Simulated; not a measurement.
# Bi2Br6W, r2SCAN: a self-consistent calculation at fixed positions

Program: an electronic-structure code (development build), plane waves with its own PAW datasets. The cell is a known structure type with other elements put in, at an estimated volume. It was generated, and needn't be a real material.

## Input

Lengths are in Å, energies in eV and positions fractional. Keys for the starting density, mixing and convergence are left out.

```yaml
crystal:
  lattice:
    - [0.0, 5.06207757, 5.06207757]
    - [5.06207757, 0.0, 5.06207757]
    - [5.06207757, 5.06207757, 0.0]
  atoms:
    - { symbol: Bi, position: [0.25, 0.25, 0.25] }
    - { symbol: Bi, position: [0.75, 0.75, 0.75] }
    - { symbol: Br, position: [0.75979, 0.24021, 0.24021] }
    - { symbol: Br, position: [0.24021, 0.75979, 0.24021] }
    - { symbol: Br, position: [0.24021, 0.75979, 0.75979] }
    - { symbol: Br, position: [0.75979, 0.24021, 0.75979] }
    - { symbol: Br, position: [0.24021, 0.24021, 0.75979] }
    - { symbol: Br, position: [0.75979, 0.75979, 0.24021] }
    - { symbol: W, position: [0.0, 0.0, 0.0] }
kpoints:
  mp_grid: { grid: [3, 3, 3], shift: [0.0, 0.0, 0.0] }
magnetization:
  spin_polarized: false
scf:
  occupations: { method: cold, width: 0.101 }
  lower_state_search: "off"
hamiltonian:
  pseudopotentials: { kind: paw }
  xc: r2scan
basis:
  ecutwfc: 500
```

## Result

- Free energy: -51977.2429 eV per cell, -5775.2492 eV per atom (its zero depends on the PAW datasets)
- Energy extrapolated to zero smearing: -51977.2348 eV per cell
- Valence electrons: 86
- k-points at the start of the run: 4
- Spin: not polarised

Electrons near each atom are the smooth valence density's integral over a sphere (radii in Å: Bi 1.40, Br 1.40, W 1.40). The spheres may overlap, only waves up to 11 Å⁻¹ are summed, and the values aren't ionic charges.

| Atom | Electrons |
|---|---|
| Bi 1 | 12.55 |
| Bi 2 | 12.55 |
| Br 3 | 6.15 |
| Br 4 | 6.15 |
| Br 5 | 6.15 |
| Br 6 | 6.15 |
| Br 7 | 6.15 |
| Br 8 | 6.15 |
| W 9 | 12.67 |

Long-wave Fourier components of the smooth valence density, as its integral over the cell times exp(-iG·r), in electrons:

| h k l | d, Å | Re | Im |
|---|---|---|---|
| 0 0 1 | 5.845 | 13.5 | 0.00 |
| 0 1 0 | 5.845 | 13.5 | 0.00 |
| 1 0 0 | 5.845 | 13.5 | 0.00 |
| 1 1 1 | 5.845 | 13.5 | 0.00 |
| 0 1 1 | 5.062 | -1.89 | 0.00 |
| 1 0 1 | 5.062 | -1.89 | 0.00 |
| 1 1 0 | 5.062 | -1.89 | 0.00 |
| 0 1 -1 | 3.579 | 19.6 | 0.00 |
| 1 0 -1 | 3.579 | 19.6 | 0.00 |
| 1 1 2 | 3.579 | 19.6 | 0.00 |
| 1 -1 0 | 3.579 | 19.6 | 0.00 |
| 1 2 1 | 3.579 | 19.6 | 0.00 |
| 2 1 1 | 3.579 | 19.6 | 0.00 |
| 0 1 2 | 3.053 | 7.09 | 0.00 |

This state isn't known to be the ground state.
